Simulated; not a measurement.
# CHf, r2SCAN: a self-consistent calculation at fixed positions

Program: an electronic-structure code (development build), plane waves with its own PAW datasets. The cell is disordered. It was generated, and needn't be a real material.

## Input

Lengths are in Å, energies in eV and positions fractional. Keys for the starting density, mixing and convergence are left out.

```yaml
crystal:
  lattice:
    - [2.870371, 0.281643, -0.334434]
    - [0.589334, 2.872526, 0.000161]
    - [0.11317, 0.083319, 3.178351]
  atoms:
    - { symbol: C, position: [0.122029, 0.936638, 0.419434] }
    - { symbol: Hf, position: [0.863499, 0.512553, 0.898881] }
kpoints:
  mp_grid: { grid: [6, 6, 6], shift: [0.0, 0.0, 0.0] }
magnetization:
  spin_polarized: false
scf:
  occupations: { method: fermi_dirac, width: 0.0105 }
  lower_state_search: "off"
hamiltonian:
  pseudopotentials: { kind: paw }
  xc: r2scan
basis:
  ecutwfc: 500
```

## Result

- Free energy: -15984.5238 eV per cell, -7992.2619 eV per atom (its zero depends on the PAW datasets)
- Energy extrapolated to zero smearing: -15984.5236 eV per cell
- Valence electrons: 30
- k-points at the start of the run: 112
- Spin: not polarised

Electrons near each atom are the smooth valence density's integral over a sphere (radii in Å: C 1.06, Hf 1.40). The spheres may overlap, only waves up to 11 Å⁻¹ are summed, and the values aren't ionic charges.

| Atom | Electrons |
|---|---|
| C 1 | 3.82 |
| Hf 2 | 24.36 |

Long-wave Fourier components of the smooth valence density, as its integral over the cell times exp(-iG·r), in electrons:

| h k l | d, Å | Re | Im |
|---|---|---|---|
| 0 0 1 | 3.167 | 12.2 | 9.42 |
| 0 1 0 | 2.798 | -14.5 | 2.19 |
| 1 0 0 | 2.764 | 12.5 | 10.9 |
| 1 1 0 | 2.346 | -8.60 | -10.7 |
| 1 0 -1 | 2.183 | 12.6 | 4.36 |
| 0 1 1 | 2.160 | -12.2 | -8.08 |
| 0 1 -1 | 2.039 | -10.5 | 8.35 |
| 1 0 1 | 1.994 | -0.17 | 12.4 |
| 1 1 -1 | 1.911 | -12.0 | -0.96 |
| 1 1 1 | 1.860 | -2.60 | -11.2 |
| 1 -1 0 | 1.726 | -5.59 | -8.72 |
| 0 0 2 | 1.583 | 2.78 | 8.65 |
| 1 -1 -1 | 1.579 | -8.23 | -2.08 |
| 1 -1 1 | 1.460 | -0.25 | -7.25 |

This state isn't known to be the ground state.
